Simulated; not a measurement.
# Ga2CdS4, LC-ωPBE: a self-consistent calculation at fixed positions

Program: an electronic-structure code (development build), plane waves with its own PAW datasets. The cell is strained, with displaced atoms. It was generated, and needn't be a real material.

## Input

Lengths are in Å, energies in eV and positions fractional. Keys for the starting density, mixing and convergence are left out.

```yaml
crystal:
  lattice:
    - [0.038718, 5.680087, -0.03569]
    - [5.725021, 0.038718, -0.03354]
    - [2.912167, 2.891643, -5.23764]
  atoms:
    - { symbol: Ga, position: [0.503338, 0.485998, 0.996099] }
    - { symbol: Ga, position: [0.751834, 0.249443, 0.503621] }
    - { symbol: Cd, position: [0.000573, 0.01579, 0.00643] }
    - { symbol: S, position: [0.384206, 0.387383, 0.735538] }
    - { symbol: S, position: [0.585708, 0.130192, 0.283279] }
    - { symbol: S, position: [0.897212, 0.870981, 0.704682] }
    - { symbol: S, position: [0.109404, 0.606684, 0.290983] }
kpoints:
  mp_grid: { grid: [2, 2, 2], shift: [0, 0, 0] }
magnetization:
  spin_polarized: false
scf:
  occupations: { method: fermi_dirac, width: 0.0395 }
hamiltonian:
  pseudopotentials: { kind: paw }
  xc: lc_wpbe
basis:
  ecutwfc: 420
```

## Result

The hybrid ran on the mesh above. Its free energy and density were then corrected to a 4×4×4 mesh, by adding the change that a PBE run showed between the two meshes.

- Free energy: -19439.0470 eV per cell, -2777.0067 eV per atom (its zero depends on the PAW datasets)
- Valence electrons: 70
- k-points at the start of the run: 8
- Spin: not polarised

Electrons near each atom are the smooth valence density's integral over a sphere (radii in Å: Ga 1.40, Cd 1.40, S 1.32). The spheres may overlap, only waves up to 11 Å⁻¹ are summed, and the values aren't ionic charges.

| Atom | Electrons |
|---|---|
| Ga 1 | 11.87 |
| Ga 2 | 12.09 |
| Cd 3 | 18.70 |
| S 4 | 5.39 |
| S 5 | 5.37 |
| S 6 | 5.28 |
| S 7 | 5.32 |

Long-wave Fourier components of the smooth valence density, as the integral over the cell of the density times exp(-iG·r), in electrons:

| h k l | d, Å | Re | Im |
|---|---|---|---|
| 0 0 1 | 5.202 | 13.2 | -0.14 |
| 0 1 1 | 5.040 | 5.06 | 6.68 |
| 1 0 1 | 5.011 | 4.64 | -11.4 |
| 0 1 0 | 4.991 | 5.17 | -13.7 |
| 1 0 0 | 4.959 | 5.94 | 10.2 |
| 1 1 1 | 4.059 | 15.5 | -1.63 |
| 1 -1 0 | 4.005 | 15.5 | -1.00 |
| 1 1 2 | 3.227 | 32.4 | -13.5 |
| 1 -1 1 | 3.174 | 32.2 | 11.1 |
| 1 1 0 | 3.174 | 31.8 | 10.6 |
| 1 -1 -1 | 3.172 | 32.8 | -10.3 |
| 0 1 2 | 2.982 | 5.22 | -12.9 |
| 1 0 2 | 2.976 | 6.25 | 7.32 |
| 0 1 -1 | 2.951 | 4.47 | 7.01 |

This state isn't known to be the ground state.
